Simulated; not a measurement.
# IrSn, PBE: a self-consistent calculation at fixed positions

Program: an electronic-structure code (development build), plane waves with its own PAW datasets. The system is an isolated atom, molecule or cluster in a periodic box.

## Input

Lengths are in Å, energies in eV and positions fractional. Keys for the starting density, mixing and convergence are left out.

```yaml
crystal:
  lattice:
    - [6.733588, 0.0, 0.0]
    - [0.0, 8.578521, 0.0]
    - [0.0, 0.0, 7.564793]
  atoms:
    - { symbol: Ir, position: [0.480862, 0.590631, 0.107293] }
    - { symbol: Sn, position: [0.499173, 0.27445, 0.996928] }
kpoints:
  mp_grid: { grid: [1, 1, 1], shift: [0.0, 0.0, 0.0] }
magnetization:
  spin_polarized: false
scf:
  occupations: { method: fermi_dirac }
  lower_state_search: "off"
hamiltonian:
  pseudopotentials: { kind: paw }
  xc: pbe
basis:
  ecutwfc: 420
```

## Result

- Free energy: -17952.2140 eV per cell, -8976.1070 eV per atom (its zero depends on the PAW datasets)
- Energy extrapolated to zero smearing: -17952.0831 eV per cell
- Valence electrons: 31
- k-points at the start of the run: 1
- Spin: not polarised

Electrons near each atom are the smooth valence density's integral over a sphere (radii in Å: Ir 1.40, Sn 1.40). The spheres may overlap, only waves up to 11 Å⁻¹ are summed, and the values aren't ionic charges.

| Atom | Electrons |
|---|---|
| Ir 1 | 15.43 |
| Sn 2 | 11.95 |

Long-wave Fourier components of the smooth valence density, as its integral over the cell times exp(-iG·r), in electrons:

| h k l | d, Å | Re | Im |
|---|---|---|---|
| 0 1 0 | 8.579 | -15.6 | -3.91 |
| 0 0 1 | 7.565 | 24.6 | -9.46 |
| 1 0 0 | 6.734 | -27.2 | -1.88 |
| 0 1 1 | 5.674 | -6.46 | 2.44 |
| 0 1 -1 | 5.674 | -16.4 | -13.0 |
| 1 1 0 | 5.297 | 14.5 | 5.11 |
| 1 -1 0 | 5.297 | 12.8 | -2.19 |
| 1 0 1 | 5.030 | -22.9 | 6.96 |
| 1 0 -1 | 5.030 | -20.8 | -9.67 |
| 1 1 1 | 4.339 | 7.09 | -1.38 |
| 1 1 -1 | 4.339 | 14.3 | 13.2 |
| 1 -1 1 | 4.339 | 14.8 | -10.1 |
| 1 -1 -1 | 4.339 | 4.28 | 2.47 |
| 0 2 0 | 4.289 | -3.93 | -8.64 |

This state isn't known to be the ground state.
